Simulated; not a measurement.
# La2In4P4, LC-ωPBE: a self-consistent calculation at fixed positions

Program: an electronic-structure code (development build), plane waves with its own PAW datasets. The cell is a known structure type with other elements put in, then strained and with its atoms displaced. It was generated, and needn't be a real material.

## Input

Lengths are in Å, energies in eV and positions fractional. Keys for the starting density, mixing and convergence are left out.

```yaml
crystal:
  lattice:
    - [2.154959, 3.642649, 0.025759]
    - [-2.028999, 3.569926, -0.039647]
    - [0.284529, -0.03488, 17.71901]
  atoms:
    - { symbol: La, position: [0.079054, 0.966152, 0.505762] }
    - { symbol: La, position: [0.988557, 0.971928, 0.995801] }
    - { symbol: In, position: [0.715657, 0.615258, 0.334367] }
    - { symbol: In, position: [0.253519, 0.23248, 0.839696] }
    - { symbol: In, position: [0.677707, 0.792633, 0.186127] }
    - { symbol: In, position: [0.384298, 0.21619, 0.692299] }
    - { symbol: P, position: [0.342091, 0.37547, 0.389132] }
    - { symbol: P, position: [0.686425, 0.635036, 0.886482] }
    - { symbol: P, position: [0.347855, 0.337946, 0.112949] }
    - { symbol: P, position: [0.667237, 0.721145, 0.603291] }
kpoints:
  mp_grid: { grid: [3, 3, 1], shift: [0, 0, 0] }
magnetization:
  spin_polarized: false
scf:
  occupations: { method: gaussian, width: 0.0142 }
hamiltonian:
  pseudopotentials: { kind: paw }
  xc: lc_wpbe
basis:
  ecutwfc: 420
```

## Result

The hybrid ran on the mesh above. Its free energy and density were then corrected to a 5×5×1 mesh, by adding the change that a PBE run showed between the two meshes.

- Free energy: -37909.0504 eV per cell, -3790.9050 eV per atom (its zero depends on the PAW datasets)
- Valence electrons: 94
- k-points at the start of the run: 5
- Spin: not polarised

Electrons near each atom are the smooth valence density's integral over a sphere (radii in Å: La 1.40, In 1.40, P 1.39). The spheres may overlap, only waves up to 11 Å⁻¹ are summed, and the values aren't ionic charges.

| Atom | Electrons |
|---|---|
| La 1 | 8.11 |
| La 2 | 8.06 |
| In 3 | 11.51 |
| In 4 | 11.72 |
| In 5 | 11.44 |
| In 6 | 11.45 |
| P 7 | 4.64 |
| P 8 | 4.83 |
| P 9 | 4.57 |
| P 10 | 4.66 |

Long-wave Fourier components of the smooth valence density, as its integral over the cell times exp(-iG·r), in electrons:

| h k l | d, Å | Re | Im |
|---|---|---|---|
| 0 0 1 | 17.712 | 0.58 | 0.48 |
| 0 0 2 | 8.856 | -6.03 | 4.68 |
| 0 0 3 | 5.904 | -1.28 | 1.80 |
| 0 0 4 | 4.428 | -9.60 | 2.60 |
| 1 0 0 | 3.672 | -7.97 | 0.03 |
| 1 0 1 | 3.614 | 24.1 | -1.23 |
| 1 1 0 | 3.605 | -23.2 | -4.10 |
| 1 0 -1 | 3.578 | -19.1 | -0.64 |
| 0 1 0 | 3.563 | 3.24 | -0.51 |
| 0 0 5 | 3.542 | -1.57 | 3.16 |
| 1 1 -1 | 3.535 | 3.58 | 5.99 |
| 1 1 1 | 3.529 | -9.39 | 0.09 |
| 0 1 -1 | 3.513 | -18.7 | -9.23 |
| 0 1 1 | 3.473 | 25.4 | 4.58 |

This state isn't known to be the ground state.
